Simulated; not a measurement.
# Pb2F2Br2, PBE: a self-consistent calculation at fixed positions

Program: an electronic-structure code (development build), plane waves with its own PAW datasets. The cell is a known structure type with other elements put in, then strained and with its atoms displaced. It was generated, and needn't be a real material.

## Input

Lengths are in Å, energies in eV and positions fractional. Keys for the starting density, mixing and convergence are left out.

```yaml
crystal:
  lattice:
    - [4.163111, -0.006436, -0.001348]
    - [-0.006436, 4.127417, -0.039339]
    - [-0.002376, -0.069348, 7.39452]
  atoms:
    - { symbol: Pb, position: [0.957628, 0.501864, 0.251393] }
    - { symbol: Pb, position: [0.530155, 0.046542, 0.8004] }
    - { symbol: F, position: [0.971125, 0.497982, 0.657229] }
    - { symbol: F, position: [0.552729, 0.997643, 0.352594] }
    - { symbol: Br, position: [0.029502, 0.009766, 0.995645] }
    - { symbol: Br, position: [0.483237, 0.593093, 0.973824] }
kpoints:
  mp_grid: { grid: [4, 4, 3], shift: [0.5, 0.0, 0.0] }
magnetization:
  spin_polarized: false
scf:
  occupations: { method: fermi_dirac }
  lower_state_search: "off"
hamiltonian:
  pseudopotentials: { kind: paw }
  xc: pbe
basis:
  ecutwfc: 420
```

## Result

- Free energy: -30992.2443 eV per cell, -5165.3741 eV per atom (its zero depends on the PAW datasets)
- Energy extrapolated to zero smearing: -30992.2443 eV per cell
- Valence electrons: 56
- k-points at the start of the run: 24
- Spin: not polarised

Electrons near each atom are the smooth valence density's integral over a sphere (radii in Å: Pb 1.40, F 0.96, Br 1.40). The spheres may overlap, only waves up to 11 Å⁻¹ are summed, and the values aren't ionic charges.

| Atom | Electrons |
|---|---|
| Pb 1 | 11.79 |
| Pb 2 | 12.32 |
| F 3 | 6.61 |
| F 4 | 6.60 |
| Br 5 | 6.54 |
| Br 6 | 6.65 |

Long-wave Fourier components of the smooth valence density, as its integral over the cell times exp(-iG·r), in electrons:

| h k l | d, Å | Re | Im |
|---|---|---|---|
| 0 0 1 | 7.394 | 7.73 | 0.91 |
| 1 0 0 | 4.163 | -0.02 | 6.29 |
| 0 1 0 | 4.127 | 0.35 | -0.54 |
| 0 0 2 | 3.697 | -12.5 | 7.00 |
| 0 1 -1 | 3.633 | 0.66 | -5.44 |
| 1 0 -1 | 3.629 | -4.04 | 5.33 |
| 1 0 1 | 3.627 | -1.12 | -10.0 |
| 0 1 1 | 3.575 | 5.31 | 7.35 |
| 1 -1 0 | 2.935 | -20.0 | -0.38 |
| 1 1 0 | 2.926 | -19.0 | 0.26 |
| 0 1 -2 | 2.780 | 2.05 | -10.5 |
| 1 0 -2 | 2.765 | -0.24 | 9.77 |
| 1 0 2 | 2.763 | -3.16 | -18.5 |
| 1 -1 1 | 2.740 | 8.79 | 0.54 |

This state isn't known to be the ground state.
